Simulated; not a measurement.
# Br2V, a composed functional: a self-consistent calculation at fixed positions

Program: an electronic-structure code (development build), plane waves with its own PAW datasets. The cell is a known structure type with other elements put in, at an estimated volume. It was generated, and needn't be a real material.

## Input

Lengths are in Å, energies in eV and positions fractional. Keys for the starting density, mixing and convergence are left out.

```yaml
crystal:
  lattice:
    - [3.643208, 0.0, 0.0]
    - [-1.821604, 3.155114, 0.0]
    - [0.0, 0.0, 6.517417]
  atoms:
    - { symbol: Br, position: [0.3333, 0.6667, 0.25] }
    - { symbol: Br, position: [0.6667, 0.3333, 0.75] }
    - { symbol: V, position: [0.0, 0.0, 0.0], spin: 2.0 }
kpoints:
  mp_grid: { grid: [6, 6, 3], shift: [0, 0, 0] }
magnetization:
  spin_polarized: true
scf:
  occupations: { method: fermi_dirac }
hamiltonian:
  pseudopotentials: { kind: paw }
  xc:
    exchange: pbe
    correlation: pbe
    exx: { coeff: 0.292, omega: 0.305 }
basis:
  ecutwfc: 420
```

## Result

- Free energy: -8485.9183 eV per cell, -2828.6394 eV per atom (its zero depends on the PAW datasets)
- Energy extrapolated to zero smearing: -8485.9183 eV per cell
- Valence electrons: 27
- k-points at the start of the run: 34
- Spin: collinear
- Total spin moment of the cell: about 3.0 μB

Electrons near each atom are the smooth valence density's integral over a sphere (radii in Å: Br 1.40, V 1.40). The spheres may overlap, only waves up to 11 Å⁻¹ are summed, and the values aren't ionic charges. The spin moments are the program's own, from other spheres that don't overlap.

| Atom | Electrons | Spin moment, μB |
|---|---|---|
| Br 1 | 6.17 | -0.01 |
| Br 2 | 6.17 | -0.01 |
| V 3 | 11.85 | 2.62 |

Long-wave Fourier components of the smooth valence density, as its integral over the cell times exp(-iG·r), in electrons:

| h k l | d, Å | Re | Im |
|---|---|---|---|
| 0 0 1 | 6.517 | 11.5 | 0.00 |
| 0 0 2 | 3.259 | 2.22 | 0.00 |
| 1 0 0 | 3.155 | 5.50 | 0.00 |
| 0 1 0 | 3.155 | 5.50 | 0.00 |
| 1 -1 0 | 3.155 | 5.50 | 0.00 |
| 1 0 1 | 2.840 | 3.56 | 0.00 |
| 1 0 -1 | 2.840 | 12.4 | 0.00 |
| 0 1 1 | 2.840 | 12.4 | 0.00 |
| 0 1 -1 | 2.840 | 3.56 | 0.00 |
| 1 -1 1 | 2.840 | 12.4 | 0.00 |
| 1 -1 -1 | 2.840 | 3.56 | 0.00 |
| 1 0 2 | 2.267 | 7.94 | 0.00 |
| 1 0 -2 | 2.267 | 8.04 | 0.00 |
| 0 1 2 | 2.267 | 8.04 | 0.00 |

This state isn't known to be the ground state.
